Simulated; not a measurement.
# Tl4Zr2Se6, PBE: a self-consistent calculation at fixed positions

Program: an electronic-structure code (development build), plane waves with its own PAW datasets. The cell is a known structure type with other elements put in, then strained and with its atoms displaced. It was generated, and needn't be a real material.

## Input

Lengths are in Å, energies in eV and positions fractional. Keys for the starting density, mixing and convergence are left out.

```yaml
crystal:
  lattice:
    - [8.340073, 0.108428, -0.113574]
    - [0.051608, 3.954554, -0.084049]
    - [-1.552553, -0.246374, 10.808672]
  atoms:
    - { symbol: Tl, position: [0.060214, 0.204048, 0.636802] }
    - { symbol: Tl, position: [0.979055, 0.775594, 0.315241] }
    - { symbol: Tl, position: [0.736954, 0.273947, 0.995459] }
    - { symbol: Tl, position: [0.255048, 0.722414, 0.984921] }
    - { symbol: Zr, position: [0.396301, 0.343729, 0.336415] }
    - { symbol: Zr, position: [0.595229, 0.748423, 0.675729] }
    - { symbol: Se, position: [0.124081, 0.220021, 0.172281] }
    - { symbol: Se, position: [0.822353, 0.693585, 0.820669] }
    - { symbol: Se, position: [0.421063, 0.313474, 0.79122] }
    - { symbol: Se, position: [0.544485, 0.817836, 0.197556] }
    - { symbol: Se, position: [0.671136, 0.182838, 0.512328] }
    - { symbol: Se, position: [0.288487, 0.686098, 0.525] }
kpoints:
  mp_grid: { grid: [3, 5, 2], shift: [0.0, 0.0, 0.0] }
magnetization:
  spin_polarized: false
scf:
  occupations: { method: fermi_dirac }
  lower_state_search: "off"
hamiltonian:
  pseudopotentials: { kind: paw }
  xc: pbe
basis:
  ecutwfc: 420
```

## Result

- Free energy: -86967.6006 eV per cell, -7247.3000 eV per atom (its zero depends on the PAW datasets)
- Energy extrapolated to zero smearing: -86967.5982 eV per cell
- Valence electrons: 172
- k-points at the start of the run: 16
- Spin: not polarised

Electrons near each atom are the smooth valence density's integral over a sphere (radii in Å: Tl 1.40, Zr 1.40, Se 1.40). The spheres may overlap, only waves up to 11 Å⁻¹ are summed, and the values aren't ionic charges.

| Atom | Electrons |
|---|---|
| Tl 1 | 11.16 |
| Tl 2 | 11.22 |
| Tl 3 | 11.21 |
| Tl 4 | 11.19 |
| Zr 5 | 9.76 |
| Zr 6 | 10.07 |
| Se 7 | 15.02 |
| Se 8 | 15.23 |
| Se 9 | 14.98 |
| Se 10 | 14.91 |
| Se 11 | 15.04 |
| Se 12 | 15.03 |

Long-wave Fourier components of the smooth valence density, as its integral over the cell times exp(-iG·r), in electrons:

| h k l | d, Å | Re | Im |
|---|---|---|---|
| 0 0 1 | 10.779 | -7.07 | 4.20 |
| 1 0 0 | 8.238 | -17.3 | -4.67 |
| 1 0 -1 | 7.097 | 20.1 | 11.0 |
| 1 0 1 | 6.105 | -8.40 | -2.38 |
| 0 0 2 | 5.390 | -10.7 | -8.29 |
| 1 0 -2 | 4.869 | 9.31 | 0.43 |
| 1 0 2 | 4.221 | -8.31 | -2.52 |
| 2 0 0 | 4.119 | -6.05 | -8.04 |
| 2 0 -1 | 4.063 | 10.4 | 21.6 |
| 0 1 0 | 3.951 | -4.70 | 0.94 |
| 0 1 -1 | 3.761 | -4.44 | 13.7 |
| 2 0 1 | 3.663 | -23.9 | -10.6 |
| 0 1 1 | 3.660 | -2.15 | -10.2 |
| 0 0 3 | 3.593 | -20.6 | 13.1 |

This state isn't known to be the ground state.
